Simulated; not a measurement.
# ISr2Pb, r2SCAN: a self-consistent calculation at fixed positions

Program: an electronic-structure code (development build), plane waves with its own PAW datasets. The cell is a known structure type with other elements put in, then strained and with its atoms displaced. It was generated, and needn't be a real material.

## Input

Lengths are in Å, energies in eV and positions fractional. Keys for the starting density, mixing and convergence are left out.

```yaml
crystal:
  lattice:
    - [4.247461, -0.005724, 0.009302]
    - [-2.128687, 3.606169, 0.013375]
    - [0.021154, -2.362261, 8.266338]
  atoms:
    - { symbol: I, position: [0.966224, 0.001199, 0.981488] }
    - { symbol: Sr, position: [0.173038, 0.451874, 0.67447] }
    - { symbol: Sr, position: [0.763543, 0.581608, 0.300698] }
    - { symbol: Pb, position: [0.513985, 0.999384, 0.524032] }
kpoints:
  mp_grid: { grid: [5, 5, 2], shift: [0.5, 0.5, 0.0] }
magnetization:
  spin_polarized: false
scf:
  occupations: { method: fermi_dirac }
  lower_state_search: "off"
hamiltonian:
  pseudopotentials: { kind: paw }
  xc: r2scan
basis:
  ecutwfc: 500
```

## Result

- Free energy: -26559.9997 eV per cell, -6639.9999 eV per atom (its zero depends on the PAW datasets)
- Energy extrapolated to zero smearing: -26559.9573 eV per cell
- Valence electrons: 51
- k-points at the start of the run: 26
- Spin: not polarised

Electrons near each atom are the smooth valence density's integral over a sphere (radii in Å: I 1.40, Sr 1.40, Pb 1.40). The spheres may overlap, only waves up to 11 Å⁻¹ are summed, and the values aren't ionic charges.

| Atom | Electrons |
|---|---|
| I 1 | 15.15 |
| Sr 2 | 8.37 |
| Sr 3 | 8.13 |
| Pb 4 | 12.58 |

Long-wave Fourier components of the smooth valence density, as its integral over the cell times exp(-iG·r), in electrons:

| h k l | d, Å | Re | Im |
|---|---|---|---|
| 0 0 1 | 8.278 | -3.85 | 3.28 |
| 0 0 2 | 4.139 | 13.3 | -1.38 |
| 1 -1 0 | 3.625 | 3.74 | 3.85 |
| 1 0 0 | 3.620 | 5.53 | 3.91 |
| 0 1 -1 | 3.561 | 2.54 | -2.81 |
| 1 -1 1 | 3.513 | 9.61 | -2.29 |
| 1 0 -1 | 3.498 | 9.37 | 0.35 |
| 0 1 0 | 3.470 | 10.2 | 0.99 |
| 1 0 1 | 3.162 | 25.1 | 3.55 |
| 1 -1 -1 | 3.157 | 26.7 | 3.41 |
| 0 1 -2 | 3.103 | 26.2 | -2.37 |
| 1 -1 2 | 2.946 | 7.25 | 9.64 |
| 1 0 -2 | 2.932 | 7.19 | -1.56 |
| 0 1 1 | 2.930 | 9.13 | 1.98 |

This state isn't known to be the ground state.
